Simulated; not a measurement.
# Y6P8, PBE: a self-consistent calculation at fixed positions

Program: an electronic-structure code (development build), plane waves with its own PAW datasets. The cell is a known structure type with other elements put in, then strained and with its atoms displaced. It was generated, and needn't be a real material.

## Input

Lengths are in Å, energies in eV and positions fractional. Keys for the starting density, mixing and convergence are left out.

```yaml
crystal:
  lattice:
    - [-6.915537, -0.012938, 2.875042]
    - [-0.009126, -0.027246, 5.727738]
    - [-0.005396, 8.35476, 2.823307]
  atoms:
    - { symbol: "Y", position: [0.483905, 0.159418, 0.168231] }
    - { symbol: "Y", position: [0.494657, 0.838636, 0.848519] }
    - { symbol: "Y", position: [0.98549, 0.923955, 0.666462] }
    - { symbol: "Y", position: [0.018863, 0.564667, 0.336591] }
    - { symbol: P, position: [0.840736, 0.824564, 0.999374] }
    - { symbol: P, position: [0.170764, 0.665426, 0.01326] }
    - { symbol: P, position: [0.648094, 0.917222, 0.490471] }
    - { symbol: P, position: [0.315283, 0.081611, 0.50156] }
    - { symbol: P, position: [0.324244, 0.434163, 0.861727] }
    - { symbol: P, position: [0.68106, 0.579052, 0.154661] }
    - { symbol: P, position: [0.175681, 0.980979, 0.359032] }
    - { symbol: P, position: [0.79733, 0.550095, 0.644604] }
    - { symbol: "Y", position: [0.011871, 0.226624, 0.999494] }
    - { symbol: "Y", position: [0.500173, 0.505843, 0.496592] }
kpoints:
  mp_grid: { grid: [3, 4, 2], shift: [0.0, 0.0, 0.0] }
magnetization:
  spin_polarized: false
scf:
  occupations: { method: fermi_dirac }
  lower_state_search: "off"
hamiltonian:
  pseudopotentials: { kind: paw }
  xc: pbe
basis:
  ecutwfc: 420
```

## Result

- Free energy: -29150.0580 eV per cell, -2082.1470 eV per atom (its zero depends on the PAW datasets)
- Energy extrapolated to zero smearing: -29149.9000 eV per cell
- Valence electrons: 106
- k-points at the start of the run: 14
- Spin: not polarised

Electrons near each atom are the smooth valence density's integral over a sphere (radii in Å: Y 1.40, P 1.39). The spheres may overlap, only waves up to 11 Å⁻¹ are summed, and the values aren't ionic charges.

| Atom | Electrons |
|---|---|
| Y 1 | 8.85 |
| Y 2 | 8.82 |
| Y 3 | 8.80 |
| Y 4 | 8.83 |
| P 5 | 4.73 |
| P 6 | 4.88 |
| P 7 | 4.87 |
| P 8 | 4.91 |
| P 9 | 4.70 |
| P 10 | 4.55 |
| P 11 | 4.78 |
| P 12 | 4.74 |
| Y 13 | 8.79 |
| Y 14 | 8.82 |

Long-wave Fourier components of the smooth valence density, as its integral over the cell times exp(-iG·r), in electrons:

| h k l | d, Å | Re | Im |
|---|---|---|---|
| 0 0 1 | 8.368 | 0.36 | -1.45 |
| 1 0 0 | 6.911 | -0.54 | -2.49 |
| 1 0 1 | 5.329 | 0.75 | -0.77 |
| 1 0 -1 | 5.328 | 5.03 | -1.44 |
| 1 1 0 | 5.063 | -6.64 | -1.20 |
| 0 1 0 | 5.053 | 1.15 | 7.20 |
| 1 1 1 | 5.038 | -0.40 | 7.67 |
| 0 1 1 | 5.027 | -5.76 | 1.19 |
| 0 0 2 | 4.184 | 10.1 | 1.16 |
| 1 1 -1 | 3.858 | -10.2 | -10.8 |
| 0 1 -1 | 3.854 | 11.9 | -11.3 |
| 1 1 2 | 3.825 | 10.8 | -11.9 |
| 0 1 2 | 3.820 | -9.54 | -8.96 |
| 1 0 2 | 3.580 | 8.18 | -1.77 |

This state isn't known to be the ground state.
